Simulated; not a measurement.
# Se6Al4, HSE06: a self-consistent calculation at fixed positions

Program: an electronic-structure code (development build), plane waves with its own PAW datasets. The cell is strained, with displaced atoms. It was generated, and needn't be a real material.

## Input

Lengths are in Å, energies in eV and positions fractional. Keys for the starting density, mixing and convergence are left out.

```yaml
crystal:
  lattice:
    - [-0.175437, 6.700632, -0.222602]
    - [5.917463, -3.502553, 0.186202]
    - [3.693991, 0.108753, -6.315006]
  atoms:
    - { symbol: Se, position: [0.753741, 0.338843, 0.994699] }
    - { symbol: Se, position: [0.584248, 0.326647, 0.498688] }
    - { symbol: Se, position: [0.082321, 0.002022, 0.999167] }
    - { symbol: Se, position: [0.921108, 0.996615, 0.50483] }
    - { symbol: Se, position: [0.422128, 0.670207, 0.004777] }
    - { symbol: Se, position: [0.255583, 0.676175, 0.49648] }
    - { symbol: Al, position: [0.455768, 0.083704, 0.877917] }
    - { symbol: Al, position: [0.63486, 0.09196, 0.366515] }
    - { symbol: Al, position: [0.13073, 0.414303, 0.875262] }
    - { symbol: Al, position: [0.294175, 0.415236, 0.373635] }
kpoints:
  mp_grid: { grid: [2, 2, 2], shift: [0, 0, 0] }
magnetization:
  spin_polarized: false
scf:
  occupations: { method: cold, width: 0.0435 }
hamiltonian:
  pseudopotentials: { kind: paw }
  xc: hse06
basis:
  ecutwfc: 420
```

## Result

The hybrid ran on the mesh above. Its free energy and density were then corrected to a 4×4×3 mesh, by adding the change that a PBE run showed between the two meshes.

- Free energy: -34983.6448 eV per cell, -3498.3645 eV per atom (its zero depends on the PAW datasets)
- Valence electrons: 108
- k-points at the start of the run: 8
- Spin: not polarised

Electrons near each atom are the smooth valence density's integral over a sphere (radii in Å: Se 1.40, Al 1.40). The spheres may overlap, only waves up to 11 Å⁻¹ are summed, and the values aren't ionic charges.

| Atom | Electrons |
|---|---|
| Se 1 | 15.28 |
| Se 2 | 15.24 |
| Se 3 | 15.13 |
| Se 4 | 15.09 |
| Se 5 | 15.23 |
| Se 6 | 15.23 |
| Al 7 | 2.30 |
| Al 8 | 2.31 |
| Al 9 | 2.25 |
| Al 10 | 2.28 |

Long-wave Fourier components of the smooth valence density, as its integral over the cell times exp(-iG·r), in electrons:

| h k l | d, Å | Re | Im |
|---|---|---|---|
| 0 0 1 | 6.352 | 0.07 | 0.00 |
| 1 -1 0 | 5.787 | -1.89 | 1.37 |
| 0 1 1 | 5.504 | -0.47 | 0.45 |
| 1 0 0 | 5.387 | -1.83 | -1.83 |
| 0 1 0 | 5.058 | 1.37 | -2.56 |
| 1 0 1 | 4.953 | 0.79 | 1.39 |
| 1 -1 -1 | 4.864 | -1.07 | 0.39 |
| 1 -1 1 | 3.863 | 1.32 | 0.29 |
| 0 1 2 | 3.615 | 3.61 | -0.49 |
| 1 0 -1 | 3.587 | 1.15 | -0.97 |
| 1 -2 -1 | 3.430 | 0.08 | -35.5 |
| 2 -1 0 | 3.342 | 37.4 | -1.14 |
| 1 1 1 | 3.285 | -1.05 | -36.4 |
| 0 1 -1 | 3.249 | -1.84 | -0.67 |

This state isn't known to be the ground state.
